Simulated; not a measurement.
# S4Ni3Se, r2SCAN with spin-orbit coupling: a self-consistent calculation at fixed positions

Program: an electronic-structure code (development build), plane waves with its own PAW datasets. The cell is a crystal's, with a point defect. It was generated, and needn't be a real material.

## Input

Lengths are in Å, energies in eV and positions fractional. Keys for the starting density, mixing and convergence are left out.

```yaml
crystal:
  lattice:
    - [0.04802, 3.613997, 0.000517]
    - [5.877685, -1.72595, -0.123298]
    - [2.969831, 0.038486, -5.317951]
  atoms:
    - { symbol: S, position: [0.162926, 0.2488, 0.545479] }
    - { symbol: S, position: [0.890427, 0.748424, 0.464146] }
    - { symbol: S, position: [0.643755, 0.269241, 0.016592] }
    - { symbol: S, position: [0.364342, 0.704519, 0.991833] }
    - { symbol: Ni, position: [0.695724, 0.454961, 0.290893] }
    - { symbol: Ni, position: [0.325263, 0.538554, 0.721632] }
    - { symbol: Ni, position: [0.982942, 0.982121, 0.009585] }
    - { symbol: Se, position: [0.403457, 0.812739, 0.27182] }
kpoints:
  mp_grid: { grid: [5, 4, 4], shift: [0.5, 0.0, 0.0] }
magnetization:
  noncollinear: true
  spin_orbit: true
scf:
  occupations: { method: fermi_dirac }
hamiltonian:
  pseudopotentials: { kind: paw_fr }
  xc: r2scan
total_charge: -1
basis:
  ecutwfc: 500
```

## Result

- Free energy: -26609.2399 eV per cell, -3326.1550 eV per atom (its zero depends on the PAW datasets)
- Energy extrapolated to zero smearing: -26609.1443 eV per cell
- Valence electrons: 95
- k-points at the start of the run: 42
- Spin: spinor wavefunctions, with every site's spin moment under 0.01 μB

Electrons near each atom are the smooth valence density's integral over a sphere (radii in Å: S 1.32, Ni 1.38, Se 1.40). The spheres may overlap, only waves up to 11 Å⁻¹ are summed, and the values aren't ionic charges.

| Atom | Electrons |
|---|---|
| S 1 | 5.59 |
| S 2 | 6.21 |
| S 3 | 5.59 |
| S 4 | 5.80 |
| Ni 5 | 18.10 |
| Ni 6 | 18.15 |
| Ni 7 | 18.19 |
| Se 8 | 16.47 |

Long-wave Fourier components of the smooth valence density, as its integral over the cell times exp(-iG·r), in electrons:

| h k l | d, Å | Re | Im |
|---|---|---|---|
| 0 0 1 | 5.255 | 7.52 | -14.3 |
| 0 1 1 | 5.199 | 26.3 | -6.19 |
| 0 1 0 | 5.092 | -11.7 | 13.5 |
| 1 0 0 | 3.431 | -6.55 | -4.96 |
| 1 -1 0 | 3.380 | 9.57 | 5.43 |
| 1 0 1 | 3.125 | 30.4 | 8.32 |
| 1 -1 -1 | 3.090 | 28.9 | -9.69 |
| 0 1 2 | 3.045 | 29.5 | -10.2 |
| 0 1 -1 | 2.980 | 13.6 | 5.73 |
| 0 2 1 | 2.950 | 30.5 | 8.03 |
| 1 1 1 | 2.681 | -12.7 | 2.67 |
| 1 0 -1 | 2.673 | -7.75 | -4.11 |
| 1 -1 1 | 2.647 | -12.5 | 11.0 |
| 0 0 2 | 2.627 | -12.3 | 2.43 |

A later search on this cell and these settings reached a state 12 meV per atom lower, so the state above isn't the ground state.
